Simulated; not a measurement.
# YIr2Si2, HSE06: a self-consistent calculation at fixed positions

Program: an electronic-structure code (development build), plane waves with its own PAW datasets. The cell is a known structure type with other elements put in, then strained and with its atoms displaced. It was generated, and needn't be a real material.

## Input

Lengths are in Å, energies in eV and positions fractional. Keys for the starting density, mixing and convergence are left out.

```yaml
crystal:
  lattice:
    - [0.015021, 4.260235, 0.025649]
    - [4.13966, 0.015021, -0.043809]
    - [2.128671, 2.107575, -4.917407]
  atoms:
    - { symbol: "Y", position: [0.996028, 0.002452, 0.998975], spin: 0.0 }
    - { symbol: Ir, position: [0.757477, 0.238041, 0.50183], spin: 1.0 }
    - { symbol: Ir, position: [0.246848, 0.757183, 0.495751], spin: 1.0 }
    - { symbol: Si, position: [0.379322, 0.367424, 0.256079], spin: 0.0 }
    - { symbol: Si, position: [0.617329, 0.617855, 0.753366], spin: 0.0 }
kpoints:
  mp_grid: { grid: [3, 3, 2], shift: [0, 0, 0] }
magnetization:
  spin_polarized: true
scf:
  occupations: { method: cold, width: 0.209 }
hamiltonian:
  pseudopotentials: { kind: paw }
  xc: hse06
basis:
  ecutwfc: 420
```

## Result

The hybrid ran on the mesh above. Its free energy and density were then corrected to a 5×5×4 mesh, by adding the change that a PBE run showed between the two meshes.

- Free energy: -29003.4808 eV per cell, -5800.6962 eV per atom (its zero depends on the PAW datasets)
- Valence electrons: 53
- k-points at the start of the run: 10
- Spin: collinear
- Total spin moment of the cell: about 0.2 μB

Electrons near each atom are the smooth valence density's integral over a sphere (radii in Å: Y 1.40, Ir 1.40, Si 1.40). The spheres may overlap, only waves up to 11 Å⁻¹ are summed, and the values aren't ionic charges. The spin moments are the program's own, from other spheres that don't overlap.

| Atom | Electrons | Spin moment, μB |
|---|---|---|
| Y 1 | 8.76 | 0.04 |
| Ir 2 | 16.20 | 0.03 |
| Ir 3 | 16.21 | 0.03 |
| Si 4 | 3.95 | 0.01 |
| Si 5 | 3.85 | 0.01 |

Long-wave Fourier components of the smooth valence density, as its integral over the cell times exp(-iG·r), in electrons:

| h k l | d, Å | Re | Im |
|---|---|---|---|
| 0 0 1 | 4.907 | -19.6 | -0.16 |
| 1 0 0 | 3.925 | 4.81 | 0.13 |
| 1 0 1 | 3.890 | 2.90 | 0.27 |
| 0 1 1 | 3.843 | 3.06 | -0.13 |
| 0 1 0 | 3.785 | 5.51 | -0.20 |
| 1 1 1 | 2.979 | -12.7 | -0.03 |
| 1 -1 0 | 2.958 | -12.5 | 0.69 |
| 1 0 -1 | 2.610 | 4.99 | 0.12 |
| 0 1 2 | 2.593 | 5.53 | -0.01 |
| 1 0 2 | 2.579 | 6.37 | 0.12 |
| 1 -1 -1 | 2.560 | 20.8 | -0.45 |
| 1 1 2 | 2.554 | 20.7 | 0.36 |
| 0 1 -1 | 2.541 | 3.63 | -0.04 |
| 1 1 0 | 2.539 | 20.6 | 0.06 |

This state isn't known to be the ground state.
